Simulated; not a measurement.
# B4Co4Sm2, PBE: a self-consistent calculation at fixed positions

Program: an electronic-structure code (development build), plane waves with its own PAW datasets. The cell is a slab in vacuum. It was generated, and needn't be a real material.

## Input

Lengths are in Å, energies in eV and positions fractional. Keys for the starting density, mixing and convergence are left out.

```yaml
crystal:
  lattice:
    - [5.541966, 0.0, 0.0]
    - [1.237505, 3.396191, 0.0]
    - [0.0, 0.0, 17.962585]
  atoms:
    - { symbol: B, position: [0.459339, 0.256975, 0.166558] }
    - { symbol: B, position: [0.734137, 0.103203, 0.359406] }
    - { symbol: B, position: [0.77689, 0.622498, 0.017212] }
    - { symbol: B, position: [0.050711, 0.486993, 0.220392] }
    - { symbol: Co, position: [0.680974, 0.651762, 0.145426] }
    - { symbol: Co, position: [0.988404, 0.513757, 0.33576] }
    - { symbol: Co, position: [0.532015, 0.218151, 0.045353] }
    - { symbol: Co, position: [0.822925, 0.09732, 0.229732] }
    - { symbol: Sm, position: [0.102274, 0.935773, 0.10401] }
    - { symbol: Sm, position: [0.396141, 0.823167, 0.290755] }
kpoints:
  mp_grid: { grid: [4, 5, 1], shift: [0.0, 0.5, 0.0] }
magnetization:
  spin_polarized: false
scf:
  occupations: { method: fermi_dirac }
  lower_state_search: "off"
hamiltonian:
  pseudopotentials: { kind: paw }
  xc: pbe
basis:
  ecutwfc: 420
```

## Result

- Free energy: -37604.1155 eV per cell, -3760.4115 eV per atom (its zero depends on the PAW datasets)
- Energy extrapolated to zero smearing: -37603.2758 eV per cell
- Valence electrons: 112
- k-points at the start of the run: 11
- Spin: not polarised

Electrons near each atom are the smooth valence density's integral over a sphere (radii in Å: B 1.15, Co 1.39, Sm 1.40). The spheres may overlap, only waves up to 11 Å⁻¹ are summed, and the values aren't ionic charges.

| Atom | Electrons |
|---|---|
| B 1 | 2.69 |
| B 2 | 2.35 |
| B 3 | 2.31 |
| B 4 | 2.72 |
| Co 5 | 16.92 |
| Co 6 | 16.56 |
| Co 7 | 16.48 |
| Co 8 | 16.96 |
| Sm 9 | 13.78 |
| Sm 10 | 13.74 |

Long-wave Fourier components of the smooth valence density, as its integral over the cell times exp(-iG·r), in electrons:

| h k l | d, Å | Re | Im |
|---|---|---|---|
| 0 0 1 | 17.963 | 31.5 | -81.8 |
| 0 0 2 | 8.981 | -24.8 | -22.6 |
| 0 0 3 | 5.987 | 10.3 | -6.56 |
| 1 0 0 | 5.207 | 0.82 | 19.8 |
| 1 0 1 | 5.001 | 0.40 | 1.86 |
| 1 0 -1 | 5.001 | -29.8 | 15.8 |
| 1 0 2 | 4.505 | -2.48 | 4.94 |
| 1 0 -2 | 4.505 | -24.9 | -19.4 |
| 0 0 4 | 4.491 | -5.53 | -25.5 |
| 1 0 3 | 3.929 | -3.86 | -6.10 |
| 1 0 -3 | 3.929 | 3.73 | -16.8 |
| 0 0 5 | 3.592 | -13.6 | 0.88 |
| 1 1 0 | 3.433 | 0.65 | -1.04 |
| 1 0 4 | 3.401 | -25.5 | 5.44 |

This state isn't known to be the ground state.
